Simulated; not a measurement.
# Eu2I6O8, a composed functional: a self-consistent calculation at fixed positions

Program: an electronic-structure code (development build), plane waves with its own PAW datasets. The cell is a known structure type with other elements put in, at an estimated volume. It was generated, and needn't be a real material.

## Input

Lengths are in Å, energies in eV and positions fractional. Keys for the starting density, mixing and convergence are left out.

```yaml
crystal:
  lattice:
    - [7.259262, 0.0, 0.0]
    - [0.0, 7.259262, 0.0]
    - [0.0, 0.0, 7.259262]
  atoms:
    - { symbol: Eu, position: [0.0, 0.0, 0.0] }
    - { symbol: Eu, position: [0.5, 0.5, 0.5] }
    - { symbol: I, position: [0.25, 0.0, 0.5] }
    - { symbol: I, position: [0.5, 0.75, 0.0] }
    - { symbol: I, position: [0.75, 0.0, 0.5] }
    - { symbol: I, position: [0.5, 0.25, 0.0] }
    - { symbol: I, position: [0.0, 0.5, 0.75] }
    - { symbol: I, position: [0.0, 0.5, 0.25] }
    - { symbol: O, position: [0.25, 0.25, 0.25] }
    - { symbol: O, position: [0.25, 0.75, 0.75] }
    - { symbol: O, position: [0.75, 0.75, 0.25] }
    - { symbol: O, position: [0.75, 0.25, 0.75] }
    - { symbol: O, position: [0.75, 0.75, 0.75] }
    - { symbol: O, position: [0.75, 0.25, 0.25] }
    - { symbol: O, position: [0.25, 0.25, 0.75] }
    - { symbol: O, position: [0.25, 0.75, 0.25] }
kpoints:
  mp_grid: { grid: [3, 3, 3], shift: [0.0, 0.0, 0.0] }
magnetization:
  spin_polarized: false
scf:
  occupations: { method: fermi_dirac }
  lower_state_search: "off"
hamiltonian:
  pseudopotentials: { kind: paw }
  xc:
    exchange: { pbe: { weight: 1.0, kappa: 0.779, mu: 0.1898 } }
    correlation: lyp
total_charge: -1
basis:
  ecutwfc: 420
```

## Result

- Free energy: -66822.8852 eV per cell, -4176.4303 eV per atom (its zero depends on the PAW datasets)
- Energy extrapolated to zero smearing: -66822.1040 eV per cell
- Valence electrons: 185
- k-points at the start of the run: 4
- Spin: not polarised

Electrons near each atom are the smooth valence density's integral over a sphere (radii in Å: Eu 1.40, I 1.40, O 0.95). The spheres may overlap, only waves up to 11 Å⁻¹ are summed, and the values aren't ionic charges.

| Atom | Electrons |
|---|---|
| Eu 1 | 14.50 |
| Eu 2 | 14.50 |
| I 3 | 14.88 |
| I 4 | 14.88 |
| I 5 | 14.88 |
| I 6 | 14.88 |
| I 7 | 14.88 |
| I 8 | 14.88 |
| O 9 | 5.38 |
| O 10 | 5.38 |
| O 11 | 5.38 |
| O 12 | 5.38 |
| O 13 | 5.38 |
| O 14 | 5.38 |
| O 15 | 5.38 |
| O 16 | 5.38 |

Long-wave Fourier components of the smooth valence density, as its integral over the cell times exp(-iG·r), in electrons:

| h k l | d, Å | Re | Im |
|---|---|---|---|
| 0 1 1 | 5.133 | -1.22 | 0.00 |
| 0 1 -1 | 5.133 | -1.22 | 0.00 |
| 1 0 1 | 5.133 | -1.22 | 0.00 |
| 1 0 -1 | 5.133 | -1.22 | 0.00 |
| 1 1 0 | 5.133 | -1.22 | 0.00 |
| 1 -1 0 | 5.133 | -1.22 | 0.00 |
| 0 0 2 | 3.630 | 6.22 | 0.00 |
| 0 2 0 | 3.630 | 6.22 | 0.00 |
| 2 0 0 | 3.630 | 6.22 | 0.00 |
| 0 1 2 | 3.246 | 42.7 | 0.00 |
| 0 1 -2 | 3.246 | 42.7 | 0.00 |
| 0 2 1 | 3.246 | -42.7 | 0.00 |
| 0 2 -1 | 3.246 | -42.7 | 0.00 |
| 1 0 2 | 3.246 | -42.7 | 0.00 |

A later search on this cell and these settings reached a state 3.9 meV per atom lower, so the state above isn't the ground state.
